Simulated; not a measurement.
# YbGe2AlPb, PBE: a self-consistent calculation at fixed positions

Program: an electronic-structure code (development build), plane waves with its own PAW datasets. The cell is a crystal's, with a point defect. It was generated, and needn't be a real material.

## Input

Lengths are in Å, energies in eV and positions fractional. Keys for the starting density, mixing and convergence are left out.

```yaml
crystal:
  lattice:
    - [2.291478, 3.718112, -0.0288]
    - [-2.198035, 3.664162, -0.024668]
    - [-0.006988, -0.052218, 7.399199]
  atoms:
    - { symbol: Yb, position: [0.067467, 0.970927, 0.000637] }
    - { symbol: Ge, position: [0.313159, 0.36375, 0.260708] }
    - { symbol: Ge, position: [0.696831, 0.663786, 0.727099] }
    - { symbol: Al, position: [0.356833, 0.319276, 0.617958] }
    - { symbol: Pb, position: [0.653007, 0.696771, 0.358134] }
kpoints:
  mp_grid: { grid: [5, 5, 3], shift: [0.5, 0.5, 0.5] }
magnetization:
  spin_polarized: false
scf:
  occupations: { method: fermi_dirac, width: 0.0332 }
  lower_state_search: "off"
hamiltonian:
  pseudopotentials: { kind: paw }
  xc: pbe
basis:
  ecutwfc: 420
```

## Result

- Free energy: -34828.7522 eV per cell, -6965.7504 eV per atom (its zero depends on the PAW datasets)
- Energy extrapolated to zero smearing: -34828.7456 eV per cell
- Valence electrons: 69
- k-points at the start of the run: 38
- Spin: not polarised

Electrons near each atom are the smooth valence density's integral over a sphere (radii in Å: Yb 1.40, Ge 1.40, Al 1.40, Pb 1.40). The spheres may overlap, only waves up to 11 Å⁻¹ are summed, and the values aren't ionic charges.

| Atom | Electrons |
|---|---|
| Yb 1 | 21.98 |
| Ge 2 | 13.18 |
| Ge 3 | 12.99 |
| Al 4 | 2.02 |
| Pb 5 | 12.29 |

Long-wave Fourier components of the smooth valence density, as its integral over the cell times exp(-iG·r), in electrons:

| h k l | d, Å | Re | Im |
|---|---|---|---|
| 0 0 1 | 7.399 | 9.93 | -8.26 |
| 1 0 0 | 3.878 | 3.10 | -0.65 |
| 0 1 0 | 3.794 | 1.89 | 12.2 |
| 0 0 2 | 3.699 | -4.66 | 6.06 |
| 1 1 0 | 3.690 | 0.30 | -9.39 |
| 1 0 -1 | 3.447 | 33.9 | -16.0 |
| 1 0 1 | 3.422 | 6.65 | -7.97 |
| 0 1 -1 | 3.384 | 30.4 | -5.39 |
| 0 1 1 | 3.368 | 10.4 | 1.33 |
| 1 1 -1 | 3.321 | 10.0 | -1.46 |
| 1 1 1 | 3.284 | 32.5 | 1.62 |
| 1 0 -2 | 2.689 | 23.2 | -4.09 |
| 1 0 2 | 2.665 | 19.0 | -10.7 |
| 0 1 -2 | 2.656 | 28.8 | 2.38 |

This state isn't known to be the ground state.
